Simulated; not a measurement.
# Dy2Te2, PBE +U: a self-consistent calculation at fixed positions

Program: an electronic-structure code (development build), plane waves with its own PAW datasets. The cell is a known structure type with other elements put in, at an estimated volume. It was generated, and needn't be a real material.

## Input

Lengths are in Å, energies in eV and positions fractional. Keys for the starting density, mixing and convergence are left out.

```yaml
crystal:
  lattice:
    - [6.38057623, 3.19028811, 3.19028811]
    - [3.19028811, 6.38057623, 3.19028811]
    - [3.19028811, 3.19028811, 6.38057623]
  atoms:
    - { symbol: Dy, position: [0.0, 0.0, 0.0], spin: 4.0 }
    - { symbol: Dy, position: [0.5, 0.5, 0.5], spin: -4.0 }
    - { symbol: Te, position: [0.25, 0.25, 0.25] }
    - { symbol: Te, position: [0.75, 0.75, 0.75] }
kpoints:
  mp_grid: { grid: [5, 5, 5], shift: [0.0, 0.0, 0.0] }
magnetization:
  spin_polarized: true
scf:
  occupations: { method: fermi_dirac }
hamiltonian:
  pseudopotentials: { kind: paw }
  xc: pbe
  hubbard:
    projectors: all-electron-ortho-atomic
    sites: [{ species: Dy, l: f, u_eff: 2.28 }]
basis:
  ecutwfc: 420
```

## Result

- Free energy: -35176.2014 eV per cell, -8794.0504 eV per atom (its zero depends on the PAW datasets)
- Energy extrapolated to zero smearing: -35176.1330 eV per cell
- Valence electrons: 72
- k-points at the start of the run: 63 (the crystal's symmetry wasn't imposed)
- Spin: collinear
- Total spin moment of the cell: about 0.0 μB

Electrons near each atom are the smooth valence density's integral over a sphere (radii in Å: Dy 1.40, Te 1.40). The spheres may overlap, only waves up to 11 Å⁻¹ are summed, and the values aren't ionic charges. The spin moments are the program's own, from other spheres that don't overlap.

| Atom | Electrons | Spin moment, μB |
|---|---|---|
| Dy 1 | 17.83 | 4.29 |
| Dy 2 | 17.83 | -4.29 |
| Te 3 | 14.26 | 0.00 |
| Te 4 | 14.26 | 0.00 |

Long-wave Fourier components of the smooth valence density, as its integral over the cell times exp(-iG·r), in electrons:

| h k l | d, Å | Re | Im |
|---|---|---|---|
| 0 1 1 | 3.684 | 6.62 | 0.00 |
| 1 1 0 | 3.684 | 6.61 | 0.00 |
| 1 0 1 | 3.684 | 6.61 | 0.00 |
| 2 2 2 | 3.684 | 6.61 | 0.00 |
| 1 1 2 | 3.190 | 46.3 | 0.00 |
| 2 1 1 | 3.190 | 46.3 | 0.00 |
| 1 2 1 | 3.190 | 46.3 | 0.00 |
| 1 0 -1 | 2.256 | 33.9 | 0.00 |
| 1 -1 0 | 2.256 | 33.9 | 0.00 |
| 0 1 -1 | 2.256 | 34.0 | 0.00 |
| 2 3 3 | 2.256 | 34.0 | 0.00 |
| 3 2 3 | 2.256 | 33.9 | 0.00 |
| 3 3 2 | 2.256 | 33.9 | 0.00 |
| 0 0 2 | 1.924 | 5.49 | 0.00 |

This state isn't known to be the ground state. An open f shell has many self-consistent states, and a run often ends in a higher one.
